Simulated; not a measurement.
# SiBi2, r2SCAN: a self-consistent calculation at fixed positions

Program: an electronic-structure code (development build), plane waves with its own PAW datasets. The cell is a known structure type with other elements put in, then strained and with its atoms displaced. It was generated, and needn't be a real material.

## Input

Lengths are in Å, energies in eV and positions fractional. Keys for the starting density, mixing and convergence are left out.

```yaml
crystal:
  lattice:
    - [-0.001622, 3.760092, 3.759176]
    - [3.751961, 0.009071, 3.748483]
    - [3.758806, 3.756244, 0.002226]
  atoms:
    - { symbol: Si, position: [0.981139, 0.97613, 0.016353] }
    - { symbol: Bi, position: [0.234214, 0.229646, 0.252368] }
    - { symbol: Bi, position: [0.757229, 0.762247, 0.74636] }
kpoints:
  mp_grid: { grid: [4, 4, 4], shift: [0.0, 0.0, 0.0] }
magnetization:
  spin_polarized: false
scf:
  occupations: { method: tetrahedron }
  lower_state_search: "off"
hamiltonian:
  pseudopotentials: { kind: paw }
  xc: r2scan
basis:
  ecutwfc: 500
```

## Result

- Free energy: -25459.1358 eV per cell, -8486.3786 eV per atom (its zero depends on the PAW datasets)
- Valence electrons: 34
- k-points at the start of the run: 36
- Spin: not polarised

Electrons near each atom are the smooth valence density's integral over a sphere (radii in Å: Si 1.40, Bi 1.40). The spheres may overlap, only waves up to 11 Å⁻¹ are summed, and the values aren't ionic charges.

| Atom | Electrons |
|---|---|
| Si 1 | 2.77 |
| Bi 2 | 12.66 |
| Bi 3 | 12.67 |

Long-wave Fourier components of the smooth valence density, as its integral over the cell times exp(-iG·r), in electrons:

| h k l | d, Å | Re | Im |
|---|---|---|---|
| 1 0 0 | 4.341 | 3.65 | 0.29 |
| 1 1 1 | 4.339 | -1.23 | 0.16 |
| 0 0 1 | 4.335 | 1.70 | -0.21 |
| 0 1 0 | 4.325 | 4.27 | 0.37 |
| 0 1 1 | 3.756 | -17.5 | -0.48 |
| 1 0 1 | 3.754 | -17.6 | -0.57 |
| 1 1 0 | 3.753 | -17.4 | -0.54 |
| 2 1 1 | 2.659 | 13.8 | 1.28 |
| 1 0 -1 | 2.658 | 14.1 | 0.45 |
| 1 1 2 | 2.657 | 14.0 | 0.85 |
| 1 -1 0 | 2.653 | 14.2 | 0.00 |
| 1 2 1 | 2.652 | 13.6 | 1.26 |
| 0 1 -1 | 2.649 | 14.0 | 0.44 |
| 2 1 0 | 2.266 | -2.49 | -0.13 |

This state isn't known to be the ground state.
